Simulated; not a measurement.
# Rh4Sr2B4, PBE: a self-consistent calculation at fixed positions

Program: an electronic-structure code (development build), plane waves with its own PAW datasets. The cell is strained, with displaced atoms. It was generated, and needn't be a real material.

## Input

Lengths are in Å, energies in eV and positions fractional. Keys for the starting density, mixing and convergence are left out.

```yaml
crystal:
  lattice:
    - [0.004995, 4.740304, 3.005431]
    - [-0.006059, -4.742412, 3.00874]
    - [5.348606, 0.00733, -3.008033]
  atoms:
    - { symbol: Rh, position: [0.383707, 0.35286, 0.723219] }
    - { symbol: Rh, position: [0.633515, 0.64856, 0.262124] }
    - { symbol: Rh, position: [0.369997, 0.848297, 0.772105] }
    - { symbol: Rh, position: [0.103585, 0.629048, 0.243317] }
    - { symbol: Sr, position: [0.032489, 0.029678, 0.019209] }
    - { symbol: Sr, position: [0.755695, 0.253971, 0.504171] }
    - { symbol: B, position: [0.332945, 0.66229, 0.996738] }
    - { symbol: B, position: [0.674738, 0.340398, 0.987042] }
    - { symbol: B, position: [0.406292, 0.571793, 0.499865] }
    - { symbol: B, position: [0.081058, 0.920688, 0.482865] }
kpoints:
  mp_grid: { grid: [4, 4, 4], shift: [0.0, 0.0, 0.0] }
magnetization:
  spin_polarized: true
scf:
  occupations: { method: methfessel_paxton, width: 0.0788 }
hamiltonian:
  pseudopotentials: { kind: paw }
  xc: pbe
basis:
  ecutwfc: 420
```

## Result

- Free energy: -33328.4997 eV per cell, -3332.8500 eV per atom (its zero depends on the PAW datasets)
- Energy extrapolated to zero smearing: -33328.4999 eV per cell
- Valence electrons: 100
- k-points at the start of the run: 36
- Spin: collinear, with every site's spin moment under 0.01 μB

Electrons near each atom are the smooth valence density's integral over a sphere (radii in Å: Rh 1.40, Sr 1.40, B 1.15). The spheres may overlap, only waves up to 11 Å⁻¹ are summed, and the values aren't ionic charges.

| Atom | Electrons |
|---|---|
| Rh 1 | 16.75 |
| Rh 2 | 16.65 |
| Rh 3 | 16.66 |
| Rh 4 | 16.74 |
| Sr 5 | 8.12 |
| Sr 6 | 8.12 |
| B 7 | 3.09 |
| B 8 | 2.97 |
| B 9 | 2.97 |
| B 10 | 3.12 |

Long-wave Fourier components of the smooth valence density, as its integral over the cell times exp(-iG·r), in electrons:

| h k l | d, Å | Re | Im |
|---|---|---|---|
| 0 0 1 | 5.348 | -0.98 | -1.02 |
| 1 -1 0 | 4.741 | 0.11 | -1.69 |
| 0 1 -1 | 4.592 | -13.7 | -9.63 |
| 1 0 0 | 4.588 | -13.0 | -14.1 |
| 0 1 0 | 4.586 | -13.8 | 15.2 |
| 1 0 -1 | 4.585 | -14.5 | 15.5 |
| 1 -1 1 | 3.552 | 2.20 | -0.95 |
| 1 -1 -1 | 3.544 | 2.57 | 1.56 |
| 1 1 -1 | 3.007 | 0.34 | -7.88 |
| 0 1 -2 | 2.921 | 22.4 | -22.7 |
| 1 0 1 | 2.919 | 19.6 | -21.6 |
| 1 0 -2 | 2.917 | 17.9 | 16.8 |
| 0 1 1 | 2.916 | 21.1 | 17.2 |
| 1 -2 1 | 2.709 | -10.6 | -1.73 |

This state isn't known to be the ground state.
